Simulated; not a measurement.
# Ba2In2O, r2SCAN: a self-consistent calculation at fixed positions

Program: an electronic-structure code (development build), plane waves with its own PAW datasets. The system is an isolated atom, molecule or cluster in a periodic box.

## Input

Lengths are in Å, energies in eV and positions fractional. Keys for the starting density, mixing and convergence are left out.

```yaml
crystal:
  lattice:
    - [12.414252, 0.0, 0.0]
    - [0.0, 12.414252, 0.0]
    - [0.0, 0.0, 12.414252]
  atoms:
    - { symbol: Ba, position: [0.5, 0.331942771, 0.63399241] }
    - { symbol: Ba, position: [0.5, 0.668057229, 0.63399241] }
    - { symbol: In, position: [0.331942771, 0.5, 0.479165814] }
    - { symbol: O, position: [0.5, 0.5, 0.5] }
    - { symbol: In, position: [0.668057229, 0.5, 0.479165814] }
kpoints:
  mp_grid: { grid: [1, 1, 1], shift: [0.0, 0.0, 0.0] }
magnetization:
  spin_polarized: false
scf:
  occupations: { method: fermi_dirac }
  lower_state_search: "off"
hamiltonian:
  pseudopotentials: { kind: paw }
  xc: r2scan
basis:
  ecutwfc: 500
```

## Result

- Free energy: -23717.7458 eV per cell, -4743.5492 eV per atom (its zero depends on the PAW datasets)
- Energy extrapolated to zero smearing: -23717.5481 eV per cell
- Valence electrons: 52
- k-points at the start of the run: 1
- Spin: not polarised

Electrons near each atom are the smooth valence density's integral over a sphere (radii in Å: Ba 1.40, In 1.40, O 0.95). The spheres may overlap, only waves up to 11 Å⁻¹ are summed, and the values aren't ionic charges.

| Atom | Electrons |
|---|---|
| Ba 1 | 7.31 |
| Ba 2 | 7.31 |
| In 3 | 11.41 |
| O 4 | 5.69 |
| In 5 | 11.41 |

Long-wave Fourier components of the smooth valence density, as its integral over the cell times exp(-iG·r), in electrons:

| h k l | d, Å | Re | Im |
|---|---|---|---|
| 0 0 1 | 12.414 | -43.1 | 10.2 |
| 0 1 0 | 12.414 | -40.3 | 0.00 |
| 1 0 0 | 12.414 | -36.3 | 0.00 |
| 0 1 1 | 8.778 | 35.4 | -3.25 |
| 0 1 -1 | 8.778 | 35.4 | 3.25 |
| 1 0 1 | 8.778 | 28.8 | -10.9 |
| 1 0 -1 | 8.778 | 28.8 | 10.9 |
| 1 1 0 | 8.778 | 26.2 | 0.00 |
| 1 -1 0 | 8.778 | 26.2 | 0.00 |
| 1 1 1 | 7.167 | -22.3 | 4.42 |
| 1 1 -1 | 7.167 | -22.3 | -4.42 |
| 1 -1 1 | 7.167 | -22.3 | 4.42 |
| 1 -1 -1 | 7.167 | -22.3 | -4.42 |
| 0 0 2 | 6.207 | 26.0 | -8.70 |

This state isn't known to be the ground state.
